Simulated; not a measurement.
# Sn2Pb2Br2S4, a composed functional: a self-consistent calculation at fixed positions

Program: an electronic-structure code (development build), plane waves with its own PAW datasets. The cell is a known structure type with other elements put in, then strained and with its atoms displaced. It was generated, and needn't be a real material.

## Input

Lengths are in Å, energies in eV and positions fractional. Keys for the starting density, mixing and convergence are left out.

```yaml
crystal:
  lattice:
    - [-0.036924, 4.009156, -0.01403]
    - [6.548784, -2.064294, -0.031541]
    - [0.237063, 0.031862, -9.611739]
  atoms:
    - { symbol: Sn, position: [0.282015, 0.571313, 0.304796] }
    - { symbol: Sn, position: [0.710514, 0.442613, 0.701996] }
    - { symbol: Pb, position: [0.999782, 0.995467, 0.496935] }
    - { symbol: Pb, position: [0.009394, 0.990244, 0.000746] }
    - { symbol: Br, position: [0.649015, 0.27721, 0.081483] }
    - { symbol: Br, position: [0.37836, 0.719645, 0.929613] }
    - { symbol: S, position: [0.915498, 0.839651, 0.261648] }
    - { symbol: S, position: [0.082296, 0.169879, 0.742419] }
    - { symbol: S, position: [0.358871, 0.72241, 0.547994] }
    - { symbol: S, position: [0.652176, 0.283923, 0.443585] }
kpoints:
  mp_grid: { grid: [5, 3, 2], shift: [0.0, 0.5, 0.5] }
magnetization:
  spin_polarized: false
scf:
  occupations: { method: fermi_dirac }
  lower_state_search: "off"
hamiltonian:
  pseudopotentials: { kind: paw }
  xc: { exchange: { b88: 0.68, rpw86: 0.32 }, correlation: lyp }
basis:
  ecutwfc: 420
```

## Result

- Free energy: -45242.6297 eV per cell, -4524.2630 eV per atom (its zero depends on the PAW datasets)
- Energy extrapolated to zero smearing: -45242.5602 eV per cell
- Valence electrons: 94
- k-points at the start of the run: 15
- Spin: not polarised

Electrons near each atom are the smooth valence density's integral over a sphere (radii in Å: Sn 1.40, Pb 1.40, Br 1.40, S 1.32). The spheres may overlap, only waves up to 11 Å⁻¹ are summed, and the values aren't ionic charges.

| Atom | Electrons |
|---|---|
| Sn 1 | 12.12 |
| Sn 2 | 12.07 |
| Pb 3 | 12.03 |
| Pb 4 | 12.03 |
| Br 5 | 6.10 |
| Br 6 | 6.14 |
| S 7 | 5.42 |
| S 8 | 5.34 |
| S 9 | 5.35 |
| S 10 | 5.28 |

Long-wave Fourier components of the smooth valence density, as its integral over the cell times exp(-iG·r), in electrons:

| h k l | d, Å | Re | Im |
|---|---|---|---|
| 0 0 1 | 9.610 | -7.99 | -0.81 |
| 0 1 0 | 6.527 | 2.58 | 1.84 |
| 0 1 1 | 5.478 | 15.0 | -1.07 |
| 0 1 -1 | 5.324 | -2.37 | 0.71 |
| 0 0 2 | 4.805 | 7.62 | 1.22 |
| 0 1 2 | 3.927 | 19.5 | 1.07 |
| 1 -1 0 | 3.852 | 11.2 | -0.79 |
| 0 1 -2 | 3.814 | 34.3 | 1.37 |
| 1 0 0 | 3.812 | 10.5 | 0.03 |
| 1 -1 -1 | 3.578 | -8.74 | -2.04 |
| 1 -1 1 | 3.573 | 10.4 | 0.66 |
| 1 0 1 | 3.563 | -8.92 | -0.60 |
| 1 0 -1 | 3.525 | 9.75 | 0.64 |
| 0 2 0 | 3.263 | 13.2 | 0.67 |

This state isn't known to be the ground state.
